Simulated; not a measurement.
# Br3Nd2ClAu2, a composed functional: a self-consistent calculation at fixed positions

Program: an electronic-structure code (development build), plane waves with its own PAW datasets. The cell is a crystal's, with a point defect. It was generated, and needn't be a real material.

## Input

Lengths are in Å, energies in eV and positions fractional. Keys for the starting density, mixing and convergence are left out.

```yaml
crystal:
  lattice:
    - [4.658988, 0.010231, -0.007566]
    - [0.010231, 4.722118, 0.132605]
    - [-0.016208, 0.284083, 9.740154]
  atoms:
    - { symbol: Br, position: [0.192712, 0.236713, 0.803714] }
    - { symbol: Br, position: [0.743783, 0.722766, 0.169888] }
    - { symbol: Nd, position: [0.734803, 0.788956, 0.74718] }
    - { symbol: Nd, position: [0.212567, 0.28575, 0.276462] }
    - { symbol: Cl, position: [0.718292, 0.27691, 0.507122] }
    - { symbol: Br, position: [0.274954, 0.736941, 0.462134] }
    - { symbol: Au, position: [0.739048, 0.210826, 0.997232] }
    - { symbol: Au, position: [0.304138, 0.777459, 0.002167] }
kpoints:
  mp_grid: { grid: [4, 4, 2], shift: [0.0, 0.5, 0.0] }
magnetization:
  spin_polarized: false
scf:
  occupations: { method: fermi_dirac }
  lower_state_search: "off"
hamiltonian:
  pseudopotentials: { kind: paw }
  xc: { exchange: rpw86, correlation: pbe }
basis:
  ecutwfc: 420
```

## Result

- Free energy: -50792.1091 eV per cell, -6349.0136 eV per atom (its zero depends on the PAW datasets)
- Energy extrapolated to zero smearing: -50791.5622 eV per cell
- Valence electrons: 94
- k-points at the start of the run: 16
- Spin: not polarised

Electrons near each atom are the smooth valence density's integral over a sphere (radii in Å: Br 1.40, Nd 1.40, Cl 1.28, Au 1.40). The spheres may overlap, only waves up to 11 Å⁻¹ are summed, and the values aren't ionic charges.

| Atom | Electrons |
|---|---|
| Br 1 | 6.10 |
| Br 2 | 6.14 |
| Nd 3 | 11.38 |
| Nd 4 | 11.40 |
| Cl 5 | 6.20 |
| Br 6 | 6.13 |
| Au 7 | 17.79 |
| Au 8 | 17.81 |

Long-wave Fourier components of the smooth valence density, as its integral over the cell times exp(-iG·r), in electrons:

| h k l | d, Å | Re | Im |
|---|---|---|---|
| 0 0 1 | 9.728 | 26.2 | -0.55 |
| 0 0 2 | 4.864 | 15.5 | 3.87 |
| 0 1 0 | 4.716 | 4.83 | -0.26 |
| 1 0 0 | 4.659 | -5.11 | 1.74 |
| 0 1 1 | 4.342 | -0.29 | 8.22 |
| 1 0 -1 | 4.208 | 7.33 | 3.42 |
| 1 0 1 | 4.196 | -15.6 | 1.15 |
| 0 1 -1 | 4.152 | 14.8 | -2.55 |
| 0 1 2 | 3.487 | 10.8 | -0.13 |
| 1 0 -2 | 3.370 | -16.9 | 0.46 |
| 1 0 2 | 3.359 | 0.30 | 3.09 |
| 1 1 0 | 3.322 | 9.61 | -3.51 |
| 1 -1 0 | 3.307 | -12.0 | 9.93 |
| 0 1 -2 | 3.293 | -1.83 | -0.34 |

This state isn't known to be the ground state.
